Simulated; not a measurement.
# La2O6Co2, r2SCAN with spin-orbit coupling: a self-consistent calculation at fixed positions

Program: an electronic-structure code (development build), plane waves with its own PAW datasets. The cell is strained, with displaced atoms. It was generated, and needn't be a real material. It carries a charge of -2 e.

## Input

Lengths are in Å, energies in eV and positions fractional. Keys for the starting density, mixing and convergence are left out.

```yaml
crystal:
  lattice:
    - [5.483683, -0.141406, -0.021168]
    - [2.535711, 4.735598, -0.093541]
    - [2.601492, 1.421669, 4.504]
  atoms:
    - { symbol: La, position: [0.233193, 0.26419, 0.210432] }
    - { symbol: La, position: [0.744691, 0.758536, 0.764051] }
    - { symbol: O, position: [0.247582, 0.262592, 0.797394] }
    - { symbol: O, position: [0.750923, 0.189582, 0.332832] }
    - { symbol: O, position: [0.289719, 0.753326, 0.253849] }
    - { symbol: O, position: [0.803736, 0.709453, 0.29039] }
    - { symbol: O, position: [0.214083, 0.804443, 0.697956] }
    - { symbol: O, position: [0.701302, 0.271727, 0.793381] }
    - { symbol: Co, position: [0.028156, 0.017268, 0.945042] }
    - { symbol: Co, position: [0.476225, 0.480353, 0.532439] }
kpoints:
  mp_grid: { grid: [4, 4, 4], shift: [0.0, 0.5, 0.5] }
magnetization:
  noncollinear: true
  spin_orbit: true
scf:
  occupations: { method: fermi_dirac }
hamiltonian:
  pseudopotentials: { kind: paw_fr }
  xc: r2scan
total_charge: -2
basis:
  ecutwfc: 500
```

## Result

- Free energy: -26152.7050 eV per cell, -2615.2705 eV per atom (its zero depends on the PAW datasets)
- Energy extrapolated to zero smearing: -26152.6319 eV per cell
- Valence electrons: 94
- k-points at the start of the run: 32
- Spin: spinor wavefunctions, with every site's spin moment under 0.01 μB

Electrons near each atom are the smooth valence density's integral over a sphere (radii in Å: La 1.40, O 0.95, Co 1.39). The spheres may overlap, only waves up to 11 Å⁻¹ are summed, and the values aren't ionic charges.

| Atom | Electrons |
|---|---|
| La 1 | 8.41 |
| La 2 | 8.27 |
| O 3 | 5.93 |
| O 4 | 5.75 |
| O 5 | 5.74 |
| O 6 | 5.71 |
| O 7 | 5.84 |
| O 8 | 5.78 |
| Co 9 | 17.69 |
| Co 10 | 18.09 |

Long-wave Fourier components of the smooth valence density, as the integral over the cell of the density times exp(-iG·r), in electrons:

| h k l | d, Å | Re | Im |
|---|---|---|---|
| 1 0 0 | 4.609 | 0.63 | -4.96 |
| 0 1 0 | 4.584 | 1.26 | -3.39 |
| 0 0 1 | 4.539 | -1.17 | 8.12 |
| 1 1 1 | 4.322 | -5.36 | -0.07 |
| 1 0 1 | 3.981 | 24.5 | -3.19 |
| 1 1 0 | 3.892 | 25.2 | 1.38 |
| 0 1 1 | 3.845 | 25.8 | -1.30 |
| 1 -1 0 | 2.848 | 23.8 | -3.15 |
| 0 1 -1 | 2.833 | 18.9 | -5.53 |
| 1 0 -1 | 2.793 | 20.2 | -3.29 |
| 2 1 1 | 2.736 | 23.1 | 8.85 |
| 1 1 2 | 2.691 | 20.7 | 2.48 |
| 1 2 1 | 2.681 | 21.8 | 1.15 |
| 1 -1 1 | 2.441 | 6.46 | 6.47 |

A later search on this cell and these settings reached a state 83 meV per atom lower, so the state above isn't the ground state.
